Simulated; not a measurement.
# K2Pt8As6, a composed functional: a self-consistent calculation at fixed positions

Program: an electronic-structure code (development build), plane waves with its own PAW datasets. The cell is a known structure type with other elements put in, at an estimated volume. It was generated, and needn't be a real material.

## Input

Lengths are in Å, energies in eV and positions fractional. Keys for the starting density, mixing and convergence are left out.

```yaml
crystal:
  lattice:
    - [4.446433, 0.0, 0.0]
    - [2.223217, -7.332106, 0.0]
    - [0.0, 0.0, -12.546812]
  atoms:
    - { symbol: K, position: [0.82448, 0.35104, 0.75] }
    - { symbol: K, position: [0.17552, 0.64896, 0.25] }
    - { symbol: Pt, position: [0.17988, 0.64024, 0.94452] }
    - { symbol: Pt, position: [0.82012, 0.35976, 0.44452] }
    - { symbol: Pt, position: [0.82012, 0.35976, 0.05548] }
    - { symbol: Pt, position: [0.17988, 0.64024, 0.55548] }
    - { symbol: Pt, position: [0.53551, 0.92898, 0.87234] }
    - { symbol: Pt, position: [0.46449, 0.07102, 0.37234] }
    - { symbol: Pt, position: [0.46449, 0.07102, 0.12766] }
    - { symbol: Pt, position: [0.53551, 0.92898, 0.62766] }
    - { symbol: As, position: [0.36512, 0.26976, 0.94564] }
    - { symbol: As, position: [0.63488, 0.73024, 0.44564] }
    - { symbol: As, position: [0.63488, 0.73024, 0.05436] }
    - { symbol: As, position: [0.36512, 0.26976, 0.55436] }
    - { symbol: As, position: [0.08984, 0.82032, 0.75] }
    - { symbol: As, position: [0.91016, 0.17968, 0.25] }
kpoints:
  mp_grid: { grid: [4, 3, 2], shift: [0.0, 0.5, 0.5] }
magnetization:
  spin_polarized: false
scf:
  occupations: { method: fermi_dirac }
  lower_state_search: "off"
hamiltonian:
  pseudopotentials: { kind: paw }
  xc: { exchange: r2scan, correlation: pbesol }
basis:
  ecutwfc: 500
```

## Result

- Free energy: -132714.9530 eV per cell, -8294.6846 eV per atom (its zero depends on the PAW datasets)
- Energy extrapolated to zero smearing: -132714.8121 eV per cell
- Valence electrons: 252
- k-points at the start of the run: 7
- Spin: not polarised

Electrons near each atom are the smooth valence density's integral over a sphere (radii in Å: K 1.40, Pt 1.40, As 1.40). The spheres may overlap, only waves up to 11 Å⁻¹ are summed, and the values aren't ionic charges.

| Atom | Electrons |
|---|---|
| K 1 | 7.81 |
| K 2 | 7.81 |
| Pt 3 | 16.75 |
| Pt 4 | 16.75 |
| Pt 5 | 16.75 |
| Pt 6 | 16.75 |
| Pt 7 | 16.73 |
| Pt 8 | 16.73 |
| Pt 9 | 16.73 |
| Pt 10 | 16.73 |
| As 11 | 13.92 |
| As 12 | 13.92 |
| As 13 | 13.92 |
| As 14 | 13.92 |
| As 15 | 13.78 |
| As 16 | 13.78 |

Long-wave Fourier components of the smooth valence density, as its integral over the cell times exp(-iG·r), in electrons:

| h k l | d, Å | Re | Im |
|---|---|---|---|
| 0 1 0 | 7.332 | 13.2 | 0.00 |
| 0 1 1 | 6.330 | -30.9 | 0.00 |
| 0 1 -1 | 6.330 | 30.9 | 0.00 |
| 0 0 2 | 6.273 | 46.5 | 0.00 |
| 0 1 2 | 4.767 | -37.6 | 0.00 |
| 0 1 -2 | 4.767 | -37.6 | 0.00 |
| 1 0 0 | 4.255 | -36.0 | 0.00 |
| 1 1 0 | 4.255 | -36.0 | 0.00 |
| 1 0 1 | 4.030 | 21.3 | 0.00 |
| 1 0 -1 | 4.030 | -21.3 | 0.00 |
| 1 1 1 | 4.030 | -21.3 | 0.00 |
| 1 1 -1 | 4.030 | 21.3 | 0.00 |
| 0 2 0 | 3.666 | -38.8 | 0.00 |
| 0 1 3 | 3.633 | 0.37 | 0.00 |

This state isn't known to be the ground state.
